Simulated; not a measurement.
# Li3Ca, PBE: a self-consistent calculation at fixed positions

Program: an electronic-structure code (development build), plane waves with its own PAW datasets. The cell is a known structure type with other elements put in, at an estimated volume. It was generated, and needn't be a real material.

## Input

Lengths are in Å, energies in eV and positions fractional. Keys for the starting density, mixing and convergence are left out.

```yaml
crystal:
  lattice:
    - [0.0, 3.283775, 3.283775]
    - [3.283775, 0.0, 3.283775]
    - [3.283775, 3.283775, 0.0]
  atoms:
    - { symbol: Li, position: [0.25, 0.25, 0.25] }
    - { symbol: Li, position: [0.75, 0.75, 0.75] }
    - { symbol: Li, position: [0.5, 0.5, 0.5] }
    - { symbol: Ca, position: [0.0, 0.0, 0.0] }
kpoints:
  mp_grid: { grid: [5, 5, 5], shift: [0.0, 0.0, 0.0] }
magnetization:
  spin_polarized: false
scf:
  occupations: { method: cold, width: 0.0125 }
  lower_state_search: "off"
hamiltonian:
  pseudopotentials: { kind: paw }
  xc: pbe
basis:
  ecutwfc: 420
```

## Result

- Free energy: -2429.8029 eV per cell, -607.4507 eV per atom (its zero depends on the PAW datasets)
- Energy extrapolated to zero smearing: -2429.8025 eV per cell
- Valence electrons: 19
- k-points at the start of the run: 10
- Spin: not polarised

Electrons near each atom are the smooth valence density's integral over a sphere (radii in Å: Li 1.40, Ca 1.40). The spheres may overlap, only waves up to 11 Å⁻¹ are summed, and the values aren't ionic charges.

| Atom | Electrons |
|---|---|
| Li 1 | 2.78 |
| Li 2 | 2.78 |
| Li 3 | 2.75 |
| Ca 4 | 8.50 |

Long-wave Fourier components of the smooth valence density, as its integral over the cell times exp(-iG·r), in electrons:

| h k l | d, Å | Re | Im |
|---|---|---|---|
| 0 0 1 | 3.792 | 4.45 | 0.00 |
| 0 1 0 | 3.792 | 4.45 | 0.00 |
| 1 0 0 | 3.792 | 4.45 | 0.00 |
| 1 1 1 | 3.792 | 4.45 | 0.00 |
| 0 1 1 | 3.284 | 4.06 | 0.00 |
| 1 0 1 | 3.284 | 4.06 | 0.00 |
| 1 1 0 | 3.284 | 4.06 | 0.00 |
| 1 1 2 | 2.322 | 9.14 | 0.00 |
| 1 -1 0 | 2.322 | 9.14 | 0.00 |
| 0 1 -1 | 2.322 | 9.14 | 0.00 |
| 1 0 -1 | 2.322 | 9.14 | 0.00 |
| 1 2 1 | 2.322 | 9.14 | 0.00 |
| 2 1 1 | 2.322 | 9.14 | 0.00 |
| 0 1 2 | 1.980 | 2.11 | 0.00 |

This state isn't known to be the ground state.
